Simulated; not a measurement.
# LaN2, PBE: a self-consistent calculation at fixed positions

Program: an electronic-structure code (development build), plane waves with its own PAW datasets. The cell is a known structure type with other elements put in, at an estimated volume. It was generated, and needn't be a real material.

## Input

Lengths are in Å, energies in eV and positions fractional. Keys for the starting density, mixing and convergence are left out.

```yaml
crystal:
  lattice:
    - [0.0, 2.845166, 2.845166]
    - [2.845166, 0.0, 2.845166]
    - [2.845166, 2.845166, 0.0]
  atoms:
    - { symbol: La, position: [0.0, 0.0, 0.0] }
    - { symbol: "N", position: [0.25, 0.25, 0.25] }
    - { symbol: "N", position: [0.75, 0.75, 0.75] }
kpoints:
  mp_grid: { grid: [6, 6, 6], shift: [0.0, 0.0, 0.0] }
magnetization:
  spin_polarized: false
scf:
  occupations: { method: fermi_dirac }
  lower_state_search: "off"
hamiltonian:
  pseudopotentials: { kind: paw }
  xc: pbe
basis:
  ecutwfc: 420
```

## Result

- Free energy: -7016.6257 eV per cell, -2338.8752 eV per atom (its zero depends on the PAW datasets)
- Energy extrapolated to zero smearing: -7016.5531 eV per cell
- Valence electrons: 21
- k-points at the start of the run: 16
- Spin: not polarised

Electrons near each atom are the smooth valence density's integral over a sphere (radii in Å: La 1.40, N 1.02). The spheres may overlap, only waves up to 11 Å⁻¹ are summed, and the values aren't ionic charges.

| Atom | Electrons |
|---|---|
| La 1 | 8.44 |
| N 2 | 4.56 |
| N 3 | 4.56 |

Long-wave Fourier components of the smooth valence density, as its integral over the cell times exp(-iG·r), in electrons:

| h k l | d, Å | Re | Im |
|---|---|---|---|
| 0 0 1 | 3.285 | 4.71 | 0.00 |
| 0 1 0 | 3.285 | 4.71 | 0.00 |
| 1 0 0 | 3.285 | 4.71 | 0.00 |
| 1 1 1 | 3.285 | 4.71 | 0.00 |
| 0 1 1 | 2.845 | -2.74 | 0.00 |
| 1 0 1 | 2.845 | -2.74 | 0.00 |
| 1 1 0 | 2.845 | -2.74 | 0.00 |
| 0 1 -1 | 2.012 | 5.49 | 0.00 |
| 1 0 -1 | 2.012 | 5.49 | 0.00 |
| 1 1 2 | 2.012 | 5.49 | 0.00 |
| 1 2 1 | 2.012 | 5.49 | 0.00 |
| 1 -1 0 | 2.012 | 5.49 | 0.00 |
| 2 1 1 | 2.012 | 5.49 | 0.00 |
| 0 1 2 | 1.716 | 0.63 | 0.00 |

This state isn't known to be the ground state.
